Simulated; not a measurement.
# Ti2Te2, r2SCAN: a self-consistent calculation at fixed positions

Program: an electronic-structure code (development build), plane waves with its own PAW datasets. The cell is strained, with displaced atoms. It was generated, and needn't be a real material.

## Input

Lengths are in Å, energies in eV and positions fractional. Keys for the starting density, mixing and convergence are left out.

```yaml
crystal:
  lattice:
    - [1.945808, 3.446131, 0.063523]
    - [-1.977588, 3.464479, -0.02386]
    - [0.145638, 0.038166, 6.528059]
  atoms:
    - { symbol: Ti, position: [0.013633, 0.009829, 0.993706] }
    - { symbol: Ti, position: [0.986241, 0.990602, 0.448424] }
    - { symbol: Te, position: [0.357984, 0.311832, 0.241682] }
    - { symbol: Te, position: [0.665337, 0.634823, 0.76045] }
kpoints:
  mp_grid: { grid: [5, 5, 3], shift: [0.5, 0.0, 0.0] }
magnetization:
  spin_polarized: false
scf:
  occupations: { method: fermi_dirac, width: 0.0128 }
  lower_state_search: "off"
hamiltonian:
  pseudopotentials: { kind: paw }
  xc: r2scan
basis:
  ecutwfc: 500
```

## Result

- Free energy: -19000.4749 eV per cell, -4750.1187 eV per atom (its zero depends on the PAW datasets)
- Energy extrapolated to zero smearing: -19000.4743 eV per cell
- Valence electrons: 56
- k-points at the start of the run: 38
- Spin: not polarised

Electrons near each atom are the smooth valence density's integral over a sphere (radii in Å: Ti 1.40, Te 1.40). The spheres may overlap, only waves up to 11 Å⁻¹ are summed, and the values aren't ionic charges.

| Atom | Electrons |
|---|---|
| Ti 1 | 10.95 |
| Ti 2 | 10.89 |
| Te 3 | 14.45 |
| Te 4 | 14.31 |

Long-wave Fourier components of the smooth valence density, as its integral over the cell times exp(-iG·r), in electrons:

| h k l | d, Å | Re | Im |
|---|---|---|---|
| 0 0 1 | 6.523 | 2.21 | -2.98 |
| 1 1 0 | 3.455 | 7.68 | -0.82 |
| 0 1 0 | 3.424 | 5.17 | -1.88 |
| 1 0 0 | 3.396 | 4.13 | 0.88 |
| 0 0 2 | 3.261 | -6.29 | 5.64 |
| 0 1 -1 | 3.074 | 15.7 | 3.98 |
| 1 0 1 | 3.068 | -15.7 | -2.07 |
| 1 1 1 | 3.068 | 17.8 | -2.77 |
| 1 1 -1 | 3.038 | -17.8 | -1.83 |
| 0 1 1 | 2.991 | -15.7 | -5.61 |
| 1 0 -1 | 2.959 | 14.7 | -0.13 |
| 1 0 2 | 2.406 | 17.3 | 3.34 |
| 0 1 -2 | 2.402 | 20.0 | -2.47 |
| 1 1 2 | 2.386 | 17.4 | 4.42 |

This state isn't known to be the ground state.
